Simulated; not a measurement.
# Ir2B2Sr, r2SCAN: a self-consistent calculation at fixed positions

Program: an electronic-structure code (development build), plane waves with its own PAW datasets. The cell is a known structure type with other elements put in, then strained and with its atoms displaced. It was generated, and needn't be a real material.

## Input

Lengths are in Å, energies in eV and positions fractional. Keys for the starting density, mixing and convergence are left out.

```yaml
crystal:
  lattice:
    - [0.005916, 3.837603, -0.027186]
    - [3.771856, 0.005916, -0.001266]
    - [1.890721, 1.961164, -5.533707]
  atoms:
    - { symbol: Ir, position: [0.760325, 0.245559, 0.492756] }
    - { symbol: Ir, position: [0.244418, 0.727566, 0.502384] }
    - { symbol: B, position: [0.380039, 0.370278, 0.257521] }
    - { symbol: B, position: [0.614456, 0.62932, 0.753677] }
    - { symbol: Sr, position: [0.005066, 0.994729, 0.008326] }
kpoints:
  mp_grid: { grid: [5, 5, 3], shift: [0.0, 0.5, 0.0] }
magnetization:
  spin_polarized: false
scf:
  occupations: { method: fermi_dirac, width: 0.0858 }
  lower_state_search: "off"
hamiltonian:
  pseudopotentials: { kind: paw }
  xc: r2scan
basis:
  ecutwfc: 500
```

## Result

- Free energy: -27766.5405 eV per cell, -5553.3081 eV per atom (its zero depends on the PAW datasets)
- Energy extrapolated to zero smearing: -27766.5042 eV per cell
- Valence electrons: 50
- k-points at the start of the run: 38
- Spin: not polarised

Electrons near each atom are the smooth valence density's integral over a sphere (radii in Å: Ir 1.40, B 1.15, Sr 1.40). The spheres may overlap, only waves up to 11 Å⁻¹ are summed, and the values aren't ionic charges.

| Atom | Electrons |
|---|---|
| Ir 1 | 16.12 |
| Ir 2 | 16.12 |
| B 3 | 2.64 |
| B 4 | 2.54 |
| Sr 5 | 8.11 |

Long-wave Fourier components of the smooth valence density, as its integral over the cell times exp(-iG·r), in electrons:

| h k l | d, Å | Re | Im |
|---|---|---|---|
| 0 0 1 | 5.519 | -21.2 | -0.84 |
| 1 0 1 | 3.641 | 2.91 | -0.44 |
| 1 0 0 | 3.609 | 4.25 | -0.25 |
| 0 1 1 | 3.570 | 3.74 | 0.03 |
| 0 1 0 | 3.568 | 1.94 | 0.07 |
| 0 0 2 | 2.760 | 19.9 | 0.31 |
| 1 1 1 | 2.694 | -11.4 | -1.76 |
| 1 -1 0 | 2.686 | -11.4 | 1.55 |
| 1 0 2 | 2.675 | 5.34 | -0.62 |
| 1 0 -1 | 2.637 | 3.87 | 0.19 |
| 0 1 2 | 2.635 | 5.36 | -0.36 |
| 0 1 -1 | 2.633 | 6.85 | 0.49 |
| 1 1 2 | 2.431 | 18.8 | 1.21 |
| 1 -1 1 | 2.424 | 18.7 | -1.71 |

This state isn't known to be the ground state.
